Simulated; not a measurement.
# F5Rb2KCr, a composed functional: a self-consistent calculation at fixed positions

Program: an electronic-structure code (development build), plane waves with its own PAW datasets. The cell is a crystal's, with a point defect. It was generated, and needn't be a real material.

## Input

Lengths are in Å, energies in eV and positions fractional. Keys for the starting density, mixing and convergence are left out.

```yaml
crystal:
  lattice:
    - [0.055069, 4.433373, 4.387529]
    - [4.362043, -0.011618, 4.454216]
    - [4.360514, 4.498531, -0.01009]
  atoms:
    - { symbol: F, position: [0.746216, 0.246577, 0.241316] }
    - { symbol: F, position: [0.215608, 0.784086, 0.213218] }
    - { symbol: F, position: [0.211779, 0.798419, 0.784594] }
    - { symbol: F, position: [0.78827, 0.214973, 0.805239] }
    - { symbol: F, position: [0.225424, 0.230989, 0.759916] }
    - { symbol: Rb, position: [0.255557, 0.274877, 0.24111] }
    - { symbol: Rb, position: [0.750766, 0.744579, 0.782689] }
    - { symbol: K, position: [0.536346, 0.475024, 0.469117] }
    - { symbol: Cr, position: [0.967702, 0.036764, 0.993253], spin: 3.0 }
kpoints:
  mp_grid: { grid: [4, 4, 4], shift: [0.5, 0.5, 0.0] }
magnetization:
  spin_polarized: true
scf:
  occupations: { method: methfessel_paxton, width: 0.0264 }
hamiltonian:
  pseudopotentials: { kind: paw }
  xc:
    exchange: { pbe: { weight: 1.0, kappa: 1.089, mu: 0.2389 } }
    correlation: { pbesol: 1.0 }
basis:
  ecutwfc: 420
```

## Result

- Free energy: -15589.9133 eV per cell, -1732.2126 eV per atom (its zero depends on the PAW datasets)
- Energy extrapolated to zero smearing: -15589.9133 eV per cell
- Valence electrons: 76
- k-points at the start of the run: 32
- Spin: collinear
- Total spin moment of the cell: about 4.0 μB

Electrons near each atom are the smooth valence density's integral over a sphere (radii in Å: F 0.96, Rb 1.40, K 1.40, Cr 1.40). The spheres may overlap, only waves up to 11 Å⁻¹ are summed, and the values aren't ionic charges. The spin moments are the program's own, from other spheres that don't overlap.

| Atom | Electrons | Spin moment, μB |
|---|---|---|
| F 1 | 6.78 | 0.01 |
| F 2 | 6.70 | 0.01 |
| F 3 | 6.72 | 0.02 |
| F 4 | 6.86 | 0.06 |
| F 5 | 6.73 | 0.05 |
| Rb 6 | 7.45 | 0.01 |
| Rb 7 | 7.45 | 0.01 |
| K 8 | 8.14 | 0.01 |
| Cr 9 | 14.53 | 2.35 |

Long-wave Fourier components of the smooth valence density, as its integral over the cell times exp(-iG·r), in electrons:

| h k l | d, Å | Re | Im |
|---|---|---|---|
| 0 1 0 | 5.121 | 9.00 | -10.4 |
| 0 0 1 | 5.118 | 12.5 | 5.17 |
| 1 1 1 | 5.105 | 12.2 | -7.63 |
| 1 0 0 | 5.020 | 9.81 | -2.53 |
| 1 0 1 | 4.471 | 13.8 | 5.67 |
| 1 1 0 | 4.425 | 25.3 | -1.67 |
| 0 1 1 | 4.333 | 12.6 | 4.09 |
| 0 1 -1 | 3.173 | 19.1 | -4.89 |
| 1 1 2 | 3.131 | 8.81 | 4.02 |
| 2 1 1 | 3.118 | 19.3 | -0.77 |
| 1 2 1 | 3.116 | 18.4 | -2.53 |
| 1 -1 0 | 3.093 | 7.18 | -0.14 |
| 1 0 -1 | 3.076 | 17.6 | -3.05 |
| 1 0 2 | 2.705 | -3.81 | 8.16 |

This state isn't known to be the ground state.
